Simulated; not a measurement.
# Mg4Ti4O12, PBE +U: a self-consistent calculation at fixed positions

Program: an electronic-structure code (development build), plane waves with its own PAW datasets. The cell matches entry 9003758 of the Crystallography Open Database, at 0.988 times its volume per atom.

## Input

Lengths are in Å, energies in eV and positions fractional. Keys for the starting density, mixing and convergence are left out.

```yaml
crystal:
  lattice:
    - [0.0, 2.90570955, 9.22656787]
    - [5.03285082, 0.0, 0.0]
    - [0.0, -2.90571951, 4.61328393]
  atoms:
    - { symbol: Mg, position: [0.35563, 0.0, 0.35563] }
    - { symbol: Mg, position: [0.85563, 0.5, 0.35563] }
    - { symbol: Mg, position: [0.14437, 0.5, 0.64437] }
    - { symbol: Mg, position: [0.64437, 0.0, 0.64437] }
    - { symbol: Ti, position: [0.14496, 0.0, 0.14496] }
    - { symbol: Ti, position: [0.64496, 0.5, 0.14496] }
    - { symbol: Ti, position: [0.35504, 0.5, 0.85504] }
    - { symbol: Ti, position: [0.85504, 0.0, 0.85504] }
    - { symbol: O, position: [0.25731, 0.305, 0.22461] }
    - { symbol: O, position: [0.75731, 0.805, 0.22461] }
    - { symbol: O, position: [0.39346, 0.83115, 0.95231] }
    - { symbol: O, position: [0.89346, 0.33115, 0.95231] }
    - { symbol: O, position: [0.08846, 0.86385, 0.56231] }
    - { symbol: O, position: [0.58846, 0.36385, 0.56231] }
    - { symbol: O, position: [0.24269, 0.195, 0.77539] }
    - { symbol: O, position: [0.74269, 0.695, 0.77539] }
    - { symbol: O, position: [0.10654, 0.66885, 0.04769] }
    - { symbol: O, position: [0.60654, 0.16885, 0.04769] }
    - { symbol: O, position: [0.41154, 0.63615, 0.43769] }
    - { symbol: O, position: [0.91154, 0.13615, 0.43769] }
kpoints:
  mp_grid: { grid: [3, 4, 4], shift: [0.5, 0.0, 0.0] }
magnetization:
  spin_polarized: true
scf:
  occupations: { method: fermi_dirac }
hamiltonian:
  pseudopotentials: { kind: paw }
  xc: pbe
  hubbard:
    projectors: atomic
    sites: [{ species: Ti, l: d, u: 6.47, j: 0.97 }]
basis:
  ecutwfc: 420
```

## Result

- Free energy: -24507.5614 eV per cell, -1225.3781 eV per atom (its zero depends on the PAW datasets)
- Energy extrapolated to zero smearing: -24507.5614 eV per cell
- Valence electrons: 160
- k-points at the start of the run: 26
- Spin: collinear, with every site's spin moment under 0.01 μB

Electrons near each atom are the smooth valence density's integral over a sphere (radii in Å: Mg 1.40, Ti 1.40, O 0.95). The spheres may overlap, only waves up to 11 Å⁻¹ are summed, and the values aren't ionic charges.

| Atom | Electrons |
|---|---|
| Mg 1 | 9.66 |
| Mg 2 | 9.66 |
| Mg 3 | 9.66 |
| Mg 4 | 9.66 |
| Ti 5 | 12.12 |
| Ti 6 | 12.12 |
| Ti 7 | 12.12 |
| Ti 8 | 12.12 |
| O 9 | 5.81 |
| O 10 | 5.81 |
| O 11 | 5.81 |
| O 12 | 5.81 |
| O 13 | 5.81 |
| O 14 | 5.81 |
| O 15 | 5.81 |
| O 16 | 5.81 |
| O 17 | 5.81 |
| O 18 | 5.81 |
| O 19 | 5.81 |
| O 20 | 5.81 |

Long-wave Fourier components of the smooth valence density, as its integral over the cell times exp(-iG·r), in electrons:

| h k l | d, Å | Re | Im |
|---|---|---|---|
| 2 0 1 | 4.613 | -7.89 | 0.00 |
| 1 1 0 | 4.157 | 5.68 | 0.00 |
| 1 -1 0 | 4.157 | 5.68 | 0.00 |
| 0 0 1 | 4.157 | 5.68 | 0.00 |
| 1 1 1 | 3.688 | -22.1 | 0.00 |
| 1 -1 1 | 3.688 | -22.1 | 0.00 |
| 2 0 0 | 3.688 | -22.1 | 0.00 |
| 2 0 2 | 2.710 | -42.0 | 0.00 |
| 3 1 1 | 2.710 | -42.0 | 0.00 |
| 3 -1 1 | 2.710 | -42.0 | 0.00 |
| 0 2 0 | 2.516 | 27.9 | 0.00 |
| 1 1 -1 | 2.516 | 27.9 | 0.00 |
| 1 -1 -1 | 2.516 | 27.9 | 0.00 |
| 3 1 2 | 2.337 | -1.37 | 0.00 |

This state isn't known to be the ground state.
